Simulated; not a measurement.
# Dy3Bi, PBE: a self-consistent calculation at fixed positions

Program: an electronic-structure code (development build), plane waves with its own PAW datasets. The cell is a known structure type with other elements put in, at an estimated volume. It was generated, and needn't be a real material.

## Input

Lengths are in Å, energies in eV and positions fractional. Keys for the starting density, mixing and convergence are left out.

```yaml
crystal:
  lattice:
    - [4.808975, 0.0, 0.0]
    - [0.0, 4.808975, 0.0]
    - [0.0, 0.0, 4.808975]
  atoms:
    - { symbol: Dy, position: [0.0, 0.5, 0.5] }
    - { symbol: Dy, position: [0.5, 0.0, 0.5] }
    - { symbol: Dy, position: [0.5, 0.5, 0.0] }
    - { symbol: Bi, position: [0.0, 0.0, 0.0] }
kpoints:
  mp_grid: { grid: [4, 4, 4], shift: [0.0, 0.0, 0.0] }
magnetization:
  spin_polarized: false
scf:
  occupations: { method: fermi_dirac }
  lower_state_search: "off"
hamiltonian:
  pseudopotentials: { kind: paw }
  xc: pbe
basis:
  ecutwfc: 420
```

## Result

- Free energy: -44204.2048 eV per cell, -11051.0512 eV per atom (its zero depends on the PAW datasets)
- Energy extrapolated to zero smearing: -44203.1280 eV per cell
- Valence electrons: 75
- k-points at the start of the run: 10
- Spin: not polarised

Electrons near each atom are the smooth valence density's integral over a sphere (radii in Å: Dy 1.40, Bi 1.40). The spheres may overlap, only waves up to 11 Å⁻¹ are summed, and the values aren't ionic charges.

| Atom | Electrons |
|---|---|
| Dy 1 | 17.98 |
| Dy 2 | 17.98 |
| Dy 3 | 17.98 |
| Bi 4 | 12.98 |

Long-wave Fourier components of the smooth valence density, as its integral over the cell times exp(-iG·r), in electrons:

| h k l | d, Å | Re | Im |
|---|---|---|---|
| 0 0 1 | 4.809 | -4.88 | 0.00 |
| 0 1 0 | 4.809 | -4.88 | 0.00 |
| 1 0 0 | 4.809 | -4.88 | 0.00 |
| 0 1 1 | 3.401 | -4.67 | 0.00 |
| 0 1 -1 | 3.401 | -4.67 | 0.00 |
| 1 0 1 | 3.401 | -4.67 | 0.00 |
| 1 0 -1 | 3.401 | -4.67 | 0.00 |
| 1 1 0 | 3.401 | -4.67 | 0.00 |
| 1 -1 0 | 3.401 | -4.67 | 0.00 |
| 1 1 1 | 2.776 | 43.1 | 0.00 |
| 1 1 -1 | 2.776 | 43.1 | 0.00 |
| 1 -1 1 | 2.776 | 43.1 | 0.00 |
| 1 -1 -1 | 2.776 | 43.1 | 0.00 |
| 0 0 2 | 2.405 | 37.8 | 0.00 |

This state isn't known to be the ground state.
